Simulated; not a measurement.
# Ir4As12, PBE: a self-consistent calculation at fixed positions

Program: an electronic-structure code (development build), plane waves with its own PAW datasets. The cell matches entry 9016517 of the Crystallography Open Database, at 1.003 times its volume per atom.

## Input

Lengths are in Å, energies in eV and positions fractional. Keys for the starting density, mixing and convergence are left out.

```yaml
crystal:
  lattice:
    - [-4.238113, 4.238113, 4.238113]
    - [4.238113, -4.238113, 4.238113]
    - [4.238113, 4.238113, -4.238113]
  atoms:
    - { symbol: Ir, position: [0.5, 0.5, 0.5] }
    - { symbol: Ir, position: [0.0, 0.0, 0.5] }
    - { symbol: Ir, position: [0.5, 0.0, 0.0] }
    - { symbol: Ir, position: [0.0, 0.5, 0.0] }
    - { symbol: As, position: [0.4931, 0.1454, 0.3477] }
    - { symbol: As, position: [0.7977, 0.1454, 0.6523] }
    - { symbol: As, position: [0.5069, 0.8546, 0.6523] }
    - { symbol: As, position: [0.2023, 0.8546, 0.3477] }
    - { symbol: As, position: [0.3477, 0.4931, 0.1454] }
    - { symbol: As, position: [0.6523, 0.7977, 0.1454] }
    - { symbol: As, position: [0.6523, 0.5069, 0.8546] }
    - { symbol: As, position: [0.3477, 0.2023, 0.8546] }
    - { symbol: As, position: [0.1454, 0.3477, 0.4931] }
    - { symbol: As, position: [0.1454, 0.6523, 0.7977] }
    - { symbol: As, position: [0.8546, 0.6523, 0.5069] }
    - { symbol: As, position: [0.8546, 0.3477, 0.2023] }
kpoints:
  mp_grid: { grid: [3, 3, 3], shift: [0.5, 0.5, 0.5] }
magnetization:
  spin_polarized: false
scf:
  occupations: { method: fermi_dirac }
  lower_state_search: "off"
hamiltonian:
  pseudopotentials: { kind: paw }
  xc: pbe
basis:
  ecutwfc: 420
```

## Result

- Free energy: -106021.3727 eV per cell, -6626.3358 eV per atom (its zero depends on the PAW datasets)
- Energy extrapolated to zero smearing: -106021.3713 eV per cell
- Valence electrons: 248
- k-points at the start of the run: 4
- Spin: not polarised

Electrons near each atom are the smooth valence density's integral over a sphere (radii in Å: Ir 1.40, As 1.40). The spheres may overlap, only waves up to 11 Å⁻¹ are summed, and the values aren't ionic charges.

| Atom | Electrons |
|---|---|
| Ir 1 | 16.34 |
| Ir 2 | 16.34 |
| Ir 3 | 16.34 |
| Ir 4 | 16.34 |
| As 5 | 14.30 |
| As 6 | 14.30 |
| As 7 | 14.30 |
| As 8 | 14.30 |
| As 9 | 14.30 |
| As 10 | 14.30 |
| As 11 | 14.30 |
| As 12 | 14.30 |
| As 13 | 14.30 |
| As 14 | 14.30 |
| As 15 | 14.30 |
| As 16 | 14.30 |

Long-wave Fourier components of the smooth valence density, as its integral over the cell times exp(-iG·r), in electrons:

| h k l | d, Å | Re | Im |
|---|---|---|---|
| 0 0 1 | 5.994 | -16.9 | 0.00 |
| 0 1 0 | 5.994 | -16.9 | 0.00 |
| 0 1 -1 | 5.994 | -16.9 | 0.00 |
| 1 0 0 | 5.994 | -16.9 | 0.00 |
| 1 0 -1 | 5.994 | -16.9 | 0.00 |
| 1 -1 0 | 5.994 | -16.9 | 0.00 |
| 1 1 -1 | 4.238 | -31.9 | 0.00 |
| 1 -1 1 | 4.238 | -31.9 | 0.00 |
| 1 -1 -1 | 4.238 | -31.9 | 0.00 |
| 2 -1 0 | 3.460 | -18.0 | 0.00 |
| 2 -1 -1 | 3.460 | -18.0 | 0.00 |
| 0 1 1 | 3.460 | -18.0 | 0.00 |
| 0 1 -2 | 3.460 | -18.0 | 0.00 |
| 0 2 -1 | 3.460 | -18.0 | 0.00 |

This state isn't known to be the ground state.
